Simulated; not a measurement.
# Zr2N2Cl2, HSE06: a self-consistent calculation at fixed positions

Program: an electronic-structure code (development build), plane waves with its own PAW datasets. The cell is a known structure type with other elements put in, at an estimated volume. It was generated, and needn't be a real material.

## Input

Lengths are in Å, energies in eV and positions fractional. Keys for the starting density, mixing and convergence are left out.

```yaml
crystal:
  lattice:
    - [3.953034, 0.0, 0.0]
    - [0.0, 3.439216, 0.0]
    - [0.0, 0.0, 8.356498]
  atoms:
    - { symbol: Zr, position: [0.0, 0.5, 0.095] }
    - { symbol: Zr, position: [0.5, 0.0, 0.905] }
    - { symbol: "N", position: [0.0, 0.0, 0.965] }
    - { symbol: "N", position: [0.5, 0.5, 0.035] }
    - { symbol: Cl, position: [0.0, 0.0, 0.35] }
    - { symbol: Cl, position: [0.5, 0.5, 0.65] }
kpoints:
  mp_grid: { grid: [3, 3, 1], shift: [0, 0, 0] }
magnetization:
  spin_polarized: false
scf:
  occupations: { method: fermi_dirac }
hamiltonian:
  pseudopotentials: { kind: paw }
  xc: hse06
basis:
  ecutwfc: 420
```

## Result

The hybrid ran on the mesh above. Its free energy and density were then corrected to a 5×5×2 mesh, by adding the change that a PBE run showed between the two meshes.

- Free energy: -11310.5772 eV per cell, -1885.0962 eV per atom (its zero depends on the PAW datasets)
- Valence electrons: 48
- k-points at the start of the run: 4
- Spin: not polarised

Electrons near each atom are the smooth valence density's integral over a sphere (radii in Å: Zr 1.40, N 1.02, Cl 1.28). The spheres may overlap, only waves up to 11 Å⁻¹ are summed, and the values aren't ionic charges.

| Atom | Electrons |
|---|---|
| Zr 1 | 10.63 |
| Zr 2 | 10.63 |
| N 3 | 5.29 |
| N 4 | 5.29 |
| Cl 5 | 6.21 |
| Cl 6 | 6.21 |

Long-wave Fourier components of the smooth valence density, as its integral over the cell times exp(-iG·r), in electrons:

| h k l | d, Å | Re | Im |
|---|---|---|---|
| 0 0 1 | 8.357 | 19.3 | 0.00 |
| 0 0 2 | 4.178 | 10.6 | 0.00 |
| 1 0 1 | 3.573 | 0.00 | -13.1 |
| 1 0 -1 | 3.573 | 0.00 | 13.1 |
| 0 1 1 | 3.180 | 0.00 | 2.30 |
| 0 1 -1 | 3.180 | 0.00 | -2.30 |
| 1 0 2 | 2.872 | 0.00 | -1.32 |
| 1 0 -2 | 2.872 | 0.00 | 1.32 |
| 0 0 3 | 2.785 | 9.23 | 0.00 |
| 0 1 2 | 2.655 | 0.00 | 17.6 |
| 0 1 -2 | 2.655 | 0.00 | -17.6 |
| 1 1 0 | 2.595 | 1.97 | 0.00 |
| 1 -1 0 | 2.595 | 1.97 | 0.00 |
| 1 1 1 | 2.478 | -4.66 | 0.00 |

This state isn't known to be the ground state.
